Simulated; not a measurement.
# Ba3In2Cl2O5, PBE: a self-consistent calculation at fixed positions

Program: an electronic-structure code (development build), plane waves with its own PAW datasets. The cell matches entry 2002522 of the Crystallography Open Database, at 1.008 times its volume per atom.

## Input

Lengths are in Å, energies in eV and positions fractional. Keys for the starting density, mixing and convergence are left out.

```yaml
crystal:
  lattice:
    - [0.0, 4.246658, 0.0]
    - [4.246658, 0.0, 0.0]
    - [2.123329, 2.123329, -12.496156]
  atoms:
    - { symbol: Ba, position: [0.5, 0.5, 0.0] }
    - { symbol: Ba, position: [0.3386, 0.3386, 0.3228] }
    - { symbol: Ba, position: [0.6614, 0.6614, 0.6772] }
    - { symbol: In, position: [0.0822, 0.0822, 0.8356] }
    - { symbol: In, position: [0.9178, 0.9178, 0.1644] }
    - { symbol: Cl, position: [0.2053, 0.2053, 0.5894] }
    - { symbol: Cl, position: [0.7947, 0.7947, 0.4106] }
    - { symbol: O, position: [0.594, 0.094, 0.812] }
    - { symbol: O, position: [0.094, 0.594, 0.812] }
    - { symbol: O, position: [0.406, 0.906, 0.188] }
    - { symbol: O, position: [0.906, 0.406, 0.188] }
    - { symbol: O, position: [0.0, 0.0, 0.0] }
kpoints:
  mp_grid: { grid: [4, 4, 2], shift: [0.5, 0.5, 0.5] }
magnetization:
  spin_polarized: false
scf:
  occupations: { method: fermi_dirac }
  lower_state_search: "off"
hamiltonian:
  pseudopotentials: { kind: paw }
  xc: pbe
basis:
  ecutwfc: 420
```

## Result

- Free energy: -34054.4924 eV per cell, -2837.8744 eV per atom (its zero depends on the PAW datasets)
- Energy extrapolated to zero smearing: -34054.4924 eV per cell
- Valence electrons: 100
- k-points at the start of the run: 10
- Spin: not polarised

Electrons near each atom are the smooth valence density's integral over a sphere (radii in Å: Ba 1.40, In 1.40, Cl 1.28, O 0.95). The spheres may overlap, only waves up to 11 Å⁻¹ are summed, and the values aren't ionic charges.

| Atom | Electrons |
|---|---|
| Ba 1 | 7.32 |
| Ba 2 | 7.41 |
| Ba 3 | 7.41 |
| In 4 | 11.72 |
| In 5 | 11.72 |
| Cl 6 | 6.25 |
| Cl 7 | 6.25 |
| O 8 | 5.65 |
| O 9 | 5.65 |
| O 10 | 5.65 |
| O 11 | 5.65 |
| O 12 | 5.69 |

Long-wave Fourier components of the smooth valence density, as its integral over the cell times exp(-iG·r), in electrons:

| h k l | d, Å | Re | Im |
|---|---|---|---|
| 0 0 1 | 12.496 | 17.4 | 0.00 |
| 0 0 2 | 6.248 | -17.6 | 0.00 |
| 0 1 0 | 4.187 | 13.1 | 0.00 |
| 0 1 1 | 4.187 | 13.1 | 0.00 |
| 1 0 0 | 4.187 | 13.1 | 0.00 |
| 1 0 1 | 4.187 | 13.1 | 0.00 |
| 0 0 3 | 4.165 | -15.7 | 0.00 |
| 0 1 2 | 3.783 | 3.57 | 0.00 |
| 0 1 -1 | 3.783 | 3.57 | 0.00 |
| 1 0 2 | 3.783 | 3.57 | 0.00 |
| 1 0 -1 | 3.783 | 3.57 | 0.00 |
| 0 1 3 | 3.236 | -7.60 | 0.00 |
| 0 1 -2 | 3.236 | -7.60 | 0.00 |
| 1 0 3 | 3.236 | -7.60 | 0.00 |

This state isn't known to be the ground state.
